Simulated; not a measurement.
# Ge2Cr2S2, r2SCAN with spin-orbit coupling: a self-consistent calculation at fixed positions

Program: an electronic-structure code (development build), plane waves with its own PAW datasets. The cell is a known structure type with other elements put in, at an estimated volume. It was generated, and needn't be a real material.

## Input

Lengths are in Å, energies in eV and positions fractional. Keys for the starting density, mixing and convergence are left out.

```yaml
crystal:
  lattice:
    - [3.413879, 0.0, 0.0]
    - [0.0, 3.413879, 0.0]
    - [0.0, 0.0, 7.508642]
  atoms:
    - { symbol: Ge, position: [0.0, 0.0, 0.0] }
    - { symbol: Ge, position: [0.5, 0.5, 0.0] }
    - { symbol: Cr, position: [0.0, 0.5, 0.275], spin: 3, spin_axis: [0.0, 0.0, 1.0] }
    - { symbol: Cr, position: [0.5, 0.0, 0.725], spin: 3, spin_axis: [0.0, 0.0, 1.0] }
    - { symbol: S, position: [0.0, 0.5, 0.617] }
    - { symbol: S, position: [0.5, 0.0, 0.383] }
kpoints:
  mp_grid: { grid: [5, 5, 3], shift: [0.5, 0.5, 0.0] }
magnetization:
  noncollinear: true
  spin_orbit: true
scf:
  occupations: { method: gaussian, width: 0.0182 }
hamiltonian:
  pseudopotentials: { kind: paw_fr }
  xc: r2scan
basis:
  ecutwfc: 500
```

## Result

- Free energy: -17175.3666 eV per cell, -2862.5611 eV per atom (its zero depends on the PAW datasets)
- Energy extrapolated to zero smearing: -17175.3663 eV per cell
- Valence electrons: 68
- k-points at the start of the run: 12
- Spin: spinor wavefunctions
- Total spin moment of the cell: about (0.0, 0.0, 4.8) μB

Electrons near each atom are the smooth valence density's integral over a sphere (radii in Å: Ge 1.40, Cr 1.40, S 1.32). The spheres may overlap, only waves up to 11 Å⁻¹ are summed, and the values aren't ionic charges. The spin moments are the program's own, under a smooth weight round each atom that overlaps its neighbours', so an atom can show some of a neighbour's spin and they needn't add up to the total.

| Atom | Electrons | Spin moment (x, y, z), μB |
|---|---|---|
| Ge 1 | 13.46 | 0.00, 0.00, -0.14 |
| Ge 2 | 13.46 | 0.00, 0.00, -0.14 |
| Cr 3 | 13.36 | 0.00, 0.00, 2.60 |
| Cr 4 | 13.36 | 0.00, 0.00, 2.60 |
| S 5 | 5.40 | 0.00, 0.00, -0.16 |
| S 6 | 5.40 | 0.00, 0.00, -0.16 |

Long-wave Fourier components of the smooth valence density, as its integral over the cell times exp(-iG·r), in electrons:

| h k l | d, Å | Re | Im |
|---|---|---|---|
| 0 0 1 | 7.509 | 14.2 | 0.00 |
| 0 0 2 | 3.754 | 2.15 | 0.00 |
| 0 1 1 | 3.108 | 0.00 | 15.2 |
| 0 1 -1 | 3.108 | 0.00 | -15.2 |
| 1 0 1 | 3.108 | 0.00 | -15.2 |
| 1 0 -1 | 3.108 | 0.00 | 15.2 |
| 0 1 2 | 2.526 | 0.00 | -1.39 |
| 0 1 -2 | 2.526 | 0.00 | 1.39 |
| 1 0 2 | 2.526 | 0.00 | 1.39 |
| 1 0 -2 | 2.526 | 0.00 | -1.39 |
| 0 0 3 | 2.503 | 26.7 | 0.00 |
| 1 1 0 | 2.414 | -2.28 | 0.00 |
| 1 -1 0 | 2.414 | -2.28 | 0.00 |
| 1 1 1 | 2.298 | 20.7 | 0.00 |

This state isn't known to be the ground state.
